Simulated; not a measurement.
# Gd2Fe2O4, LDA +U: a self-consistent calculation at fixed positions

Program: an electronic-structure code (development build), plane waves with its own PAW datasets. The cell is a known structure type with other elements put in, at an estimated volume. It was generated, and needn't be a real material.

## Input

Lengths are in Å, energies in eV and positions fractional. Keys for the starting density, mixing and convergence are left out.

```yaml
crystal:
  lattice:
    - [1.58814329, 2.75074437, 0.0]
    - [-1.58814329, 2.75074437, 0.0]
    - [0.0, 0.0, 11.37308375]
  atoms:
    - { symbol: Gd, position: [0.0, 0.0, 0.0], spin: 7.0 }
    - { symbol: Gd, position: [0.0, 0.0, 0.5], spin: -7.0 }
    - { symbol: Fe, position: [0.3333, 0.3334, 0.75], spin: 4.0 }
    - { symbol: Fe, position: [0.6666, 0.6667, 0.25], spin: -4.0 }
    - { symbol: O, position: [0.3333, 0.3334, 0.1285] }
    - { symbol: O, position: [0.6666, 0.6667, 0.6285] }
    - { symbol: O, position: [0.3333, 0.3334, 0.3715] }
    - { symbol: O, position: [0.6667, 0.6667, 0.8715] }
kpoints:
  mp_grid: { grid: [6, 6, 2], shift: [0.0, 0.0, 0.0] }
magnetization:
  spin_polarized: true
scf:
  occupations: { method: fermi_dirac }
hamiltonian:
  pseudopotentials: { kind: paw }
  xc: lda
  hubbard:
    projectors: all-electron-ortho-atomic
    sites:
      - { species: Fe, l: d, u_eff: 1.02 }
      - { species: Gd, l: f, u_eff: 5.91 }
      - { species: O, l: p, u_eff: 0.0 }
    v: [{ species: [Fe, O], l: [d, p], v: 1.06, r_cut: 2.755 }]
basis:
  ecutwfc: 420
```

## Result

- Free energy: -29317.1110 eV per cell, -3664.6389 eV per atom (its zero depends on the PAW datasets)
- Energy extrapolated to zero smearing: -29317.0114 eV per cell
- Valence electrons: 92
- k-points at the start of the run: 40
- Spin: collinear
- Total spin moment of the cell: about 0.0 μB

Electrons near each atom are the smooth valence density's integral over a sphere (radii in Å: Gd 1.40, Fe 1.40, O 0.95). The spheres may overlap, only waves up to 11 Å⁻¹ are summed, and the values aren't ionic charges. The spin moments are the program's own, from other spheres that don't overlap.

| Atom | Electrons | Spin moment, μB |
|---|---|---|
| Gd 1 | 16.05 | 6.92 |
| Gd 2 | 16.05 | -6.92 |
| Fe 3 | 15.18 | 3.18 |
| Fe 4 | 15.18 | -3.18 |
| O 5 | 5.64 | -0.13 |
| O 6 | 5.64 | 0.13 |
| O 7 | 5.64 | -0.12 |
| O 8 | 5.64 | 0.12 |

Long-wave Fourier components of the smooth valence density, as its integral over the cell times exp(-iG·r), in electrons:

| h k l | d, Å | Re | Im |
|---|---|---|---|
| 0 0 2 | 5.686 | 0.39 | 0.01 |
| 0 0 4 | 2.843 | 24.8 | 0.00 |
| 0 1 0 | 2.751 | 0.07 | 0.01 |
| 1 0 0 | 2.751 | 0.07 | 0.00 |
| 1 1 0 | 2.751 | 0.07 | 0.00 |
| 0 1 1 | 2.674 | 8.13 | 0.00 |
| 0 1 -1 | 2.674 | -8.13 | 0.00 |
| 1 0 1 | 2.674 | 8.13 | 0.00 |
| 1 0 -1 | 2.674 | -8.13 | -0.01 |
| 1 1 1 | 2.674 | -8.14 | 0.00 |
| 1 1 -1 | 2.674 | 8.13 | 0.01 |
| 0 1 2 | 2.476 | 27.7 | 0.00 |
| 0 1 -2 | 2.476 | 27.7 | 0.00 |
| 1 0 2 | 2.476 | 27.7 | 0.00 |

This state isn't known to be the ground state.
